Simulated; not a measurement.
# Ir4Er2, a composed functional: a self-consistent calculation at fixed positions

Program: an electronic-structure code (development build), plane waves with its own PAW datasets. The cell matches entry 1524078 of the Crystallography Open Database, at 1.036 times its volume per atom.

## Input

Lengths are in Å, energies in eV and positions fractional. Keys for the starting density, mixing and convergence are left out.

```yaml
crystal:
  lattice:
    - [0.0, 3.78782511, 3.78782511]
    - [3.78782511, 0.0, 3.78782511]
    - [3.78782511, 3.78782511, 0.0]
  atoms:
    - { symbol: Ir, position: [0.625, 0.625, 0.625], spin: 1.0 }
    - { symbol: Ir, position: [0.125, 0.625, 0.625], spin: 1.0 }
    - { symbol: Ir, position: [0.625, 0.625, 0.125], spin: 1.0 }
    - { symbol: Ir, position: [0.625, 0.125, 0.625], spin: 1.0 }
    - { symbol: Er, position: [0.0, 0.0, 0.0], spin: 3.0 }
    - { symbol: Er, position: [0.25, 0.25, 0.25], spin: 3.0 }
kpoints:
  mp_grid: { grid: [3, 3, 3], shift: [0, 0, 0] }
magnetization:
  spin_polarized: true
scf:
  occupations: { method: fermi_dirac }
hamiltonian:
  pseudopotentials: { kind: paw }
  xc:
    exchange: pbe
    correlation: pbe
    exx: { coeff: 0.166, omega: 0.264 }
basis:
  ecutwfc: 420
```

## Result

The hybrid ran on the mesh above. Its free energy and density were then corrected to a 4×4×4 mesh, by adding the change that a PBE run showed between the two meshes.

- Free energy: -71924.6562 eV per cell, -11987.4427 eV per atom (its zero depends on the PAW datasets)
- Valence electrons: 112
- Spin: collinear
- Total spin moment of the cell: about 5.7 μB

Electrons near each atom are the smooth valence density's integral over a sphere (radii in Å: Ir 1.40, Er 1.40). The spheres may overlap, only waves up to 11 Å⁻¹ are summed, and the values aren't ionic charges. The spin moments are the program's own, from other spheres that don't overlap.

| Atom | Electrons | Spin moment, μB |
|---|---|---|
| Ir 1 | 16.14 | -0.05 |
| Ir 2 | 16.14 | -0.05 |
| Ir 3 | 16.14 | -0.05 |
| Ir 4 | 16.14 | -0.05 |
| Er 5 | 19.84 | 3.00 |
| Er 6 | 19.84 | 3.00 |

Long-wave Fourier components of the smooth valence density, as its integral over the cell times exp(-iG·r), in electrons:

| h k l | d, Å | Re | Im |
|---|---|---|---|
| 0 0 1 | 4.374 | -1.03 | 1.03 |
| 0 1 0 | 4.374 | -1.03 | 1.03 |
| 1 0 0 | 4.374 | -1.03 | 1.03 |
| 1 1 1 | 4.374 | -1.03 | -1.03 |
| 0 1 -1 | 2.678 | 26.3 | 0.00 |
| 1 0 -1 | 2.678 | 26.3 | 0.00 |
| 1 1 2 | 2.678 | 26.3 | 0.00 |
| 1 2 1 | 2.678 | 26.3 | 0.00 |
| 1 -1 0 | 2.678 | 26.3 | 0.00 |
| 2 1 1 | 2.678 | 26.3 | 0.00 |
| 0 1 2 | 2.284 | 21.6 | 21.6 |
| 0 2 1 | 2.284 | 21.6 | 21.6 |
| 1 0 2 | 2.284 | 21.6 | 21.6 |
| 1 1 -1 | 2.284 | 21.6 | -21.6 |

This state isn't known to be the ground state. An open f shell has many self-consistent states, and a run often ends in a higher one.
